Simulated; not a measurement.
# Cr2O2Br2, PBE with spin-orbit coupling: a self-consistent calculation at fixed positions

Program: an electronic-structure code (development build), plane waves with its own PAW datasets. The cell is a known structure type with other elements put in, at an estimated volume. It was generated, and needn't be a real material.

## Input

Lengths are in Å, energies in eV and positions fractional. Keys for the starting density, mixing and convergence are left out.

```yaml
crystal:
  lattice:
    - [3.960386, 0.0, 0.0]
    - [0.0, 3.445613, 0.0]
    - [0.0, 0.0, 8.372041]
  atoms:
    - { symbol: Cr, position: [0.0, 0.5, 0.095], spin: 3, spin_axis: [0.0, 0.0, 1.0] }
    - { symbol: Cr, position: [0.5, 0.0, 0.905], spin: -3, spin_axis: [0.0, 0.0, 1.0] }
    - { symbol: O, position: [0.0, 0.0, 0.965] }
    - { symbol: O, position: [0.5, 0.5, 0.035] }
    - { symbol: Br, position: [0.0, 0.0, 0.35] }
    - { symbol: Br, position: [0.5, 0.5, 0.65] }
kpoints:
  mp_grid: { grid: [5, 5, 2], shift: [0.0, 0.5, 0.0] }
magnetization:
  noncollinear: true
  spin_orbit: true
scf:
  occupations: { method: fermi_dirac }
hamiltonian:
  pseudopotentials: { kind: paw_fr }
  xc: pbe
basis:
  ecutwfc: 420
```

## Result

- Free energy: -13460.2997 eV per cell, -2243.3833 eV per atom (its zero depends on the PAW datasets)
- Energy extrapolated to zero smearing: -13460.2934 eV per cell
- Valence electrons: 54
- k-points at the start of the run: 18
- Spin: spinor wavefunctions
- Total spin moment of the cell: about (0.0, 0.0, 0.0) μB

Electrons near each atom are the smooth valence density's integral over a sphere (radii in Å: Cr 1.40, O 0.95, Br 1.40). The spheres may overlap, only waves up to 11 Å⁻¹ are summed, and the values aren't ionic charges. The spin moments are the program's own, under a smooth weight round each atom that overlaps its neighbours', so an atom can show some of a neighbour's spin and they needn't add up to the total.

| Atom | Electrons | Spin moment (x, y, z), μB |
|---|---|---|
| Cr 1 | 13.37 | 0.00, 0.00, 2.62 |
| Cr 2 | 13.37 | 0.00, 0.00, -2.62 |
| O 3 | 5.70 | 0.00, 0.00, -0.01 |
| O 4 | 5.70 | 0.00, 0.00, 0.01 |
| Br 5 | 5.99 | 0.00, 0.00, -0.04 |
| Br 6 | 5.99 | 0.00, 0.00, 0.04 |

Long-wave Fourier components of the smooth valence density, as its integral over the cell times exp(-iG·r), in electrons:

| h k l | d, Å | Re | Im |
|---|---|---|---|
| 0 0 1 | 8.372 | 25.5 | 0.00 |
| 0 0 2 | 4.186 | 14.6 | 0.00 |
| 1 0 1 | 3.580 | 0.00 | -15.4 |
| 1 0 -1 | 3.580 | 0.00 | 15.4 |
| 0 1 1 | 3.186 | 0.00 | 7.65 |
| 0 1 -1 | 3.186 | 0.00 | -7.65 |
| 1 0 2 | 2.877 | 0.00 | -8.21 |
| 1 0 -2 | 2.877 | 0.00 | 8.21 |
| 0 0 3 | 2.791 | 7.72 | 0.00 |
| 0 1 2 | 2.660 | 0.00 | 23.6 |
| 0 1 -2 | 2.660 | 0.00 | -23.6 |
| 1 1 0 | 2.599 | -4.68 | 0.00 |
| 1 -1 0 | 2.599 | -4.68 | 0.00 |
| 1 1 1 | 2.483 | -7.97 | 0.00 |

This state isn't known to be the ground state.
